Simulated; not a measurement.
# ErInIr4, a composed functional: a self-consistent calculation at fixed positions

Program: an electronic-structure code (development build), plane waves with its own PAW datasets. The cell is a known structure type with other elements put in, then strained and with its atoms displaced. It was generated, and needn't be a real material.

## Input

Lengths are in Å, energies in eV and positions fractional. Keys for the starting density, mixing and convergence are left out.

```yaml
crystal:
  lattice:
    - [0.00925, 3.691648, 3.710558]
    - [3.633334, 0.10548, 3.614329]
    - [3.76743, 3.729514, -0.028616]
  atoms:
    - { symbol: Er, position: [0.744568, 0.765763, 0.775566] }
    - { symbol: In, position: [0.955927, 0.155408, 0.91656] }
    - { symbol: Ir, position: [0.340423, 0.352663, 0.389331] }
    - { symbol: Ir, position: [0.903131, 0.469688, 0.340687] }
    - { symbol: Ir, position: [0.408414, 0.405684, 0.846959] }
    - { symbol: Ir, position: [0.278519, 0.910041, 0.421825] }
kpoints:
  mp_grid: { grid: [4, 5, 4], shift: [0.5, 0.5, 0.5] }
magnetization:
  spin_polarized: false
scf:
  occupations: { method: fermi_dirac }
  lower_state_search: "off"
hamiltonian:
  pseudopotentials: { kind: paw }
  xc: { exchange: { rpw86: 0.59, b88: 0.41 }, correlation: lyp }
basis:
  ecutwfc: 420
```

## Result

- Free energy: -65687.7623 eV per cell, -10947.9604 eV per atom (its zero depends on the PAW datasets)
- Energy extrapolated to zero smearing: -65687.4738 eV per cell
- Valence electrons: 103
- k-points at the start of the run: 40
- Spin: not polarised

Electrons near each atom are the smooth valence density's integral over a sphere (radii in Å: Er 1.40, In 1.40, Ir 1.40). The spheres may overlap, only waves up to 11 Å⁻¹ are summed, and the values aren't ionic charges.

| Atom | Electrons |
|---|---|
| Er 1 | 20.38 |
| In 2 | 11.89 |
| Ir 3 | 16.72 |
| Ir 4 | 16.63 |
| Ir 5 | 16.34 |
| Ir 6 | 16.46 |

Long-wave Fourier components of the smooth valence density, as its integral over the cell times exp(-iG·r), in electrons:

| h k l | d, Å | Re | Im |
|---|---|---|---|
| 0 0 1 | 4.321 | -9.75 | 7.55 |
| 1 1 1 | 4.278 | -2.93 | 6.60 |
| 1 0 0 | 4.263 | -0.79 | -3.03 |
| 0 1 0 | 4.116 | -12.8 | -3.42 |
| 0 1 1 | 3.692 | -10.2 | 0.96 |
| 1 1 0 | 3.675 | -12.9 | -2.12 |
| 1 0 1 | 3.655 | -15.1 | 7.73 |
| 1 0 -1 | 2.651 | 17.1 | 17.1 |
| 1 1 2 | 2.650 | 18.0 | -8.53 |
| 2 1 1 | 2.617 | 19.8 | 1.71 |
| 0 1 -1 | 2.567 | 11.0 | -7.34 |
| 1 2 1 | 2.561 | 9.86 | -23.3 |
| 1 -1 0 | 2.548 | 18.0 | -1.20 |
| 0 1 2 | 2.266 | 15.7 | -18.2 |

This state isn't known to be the ground state.
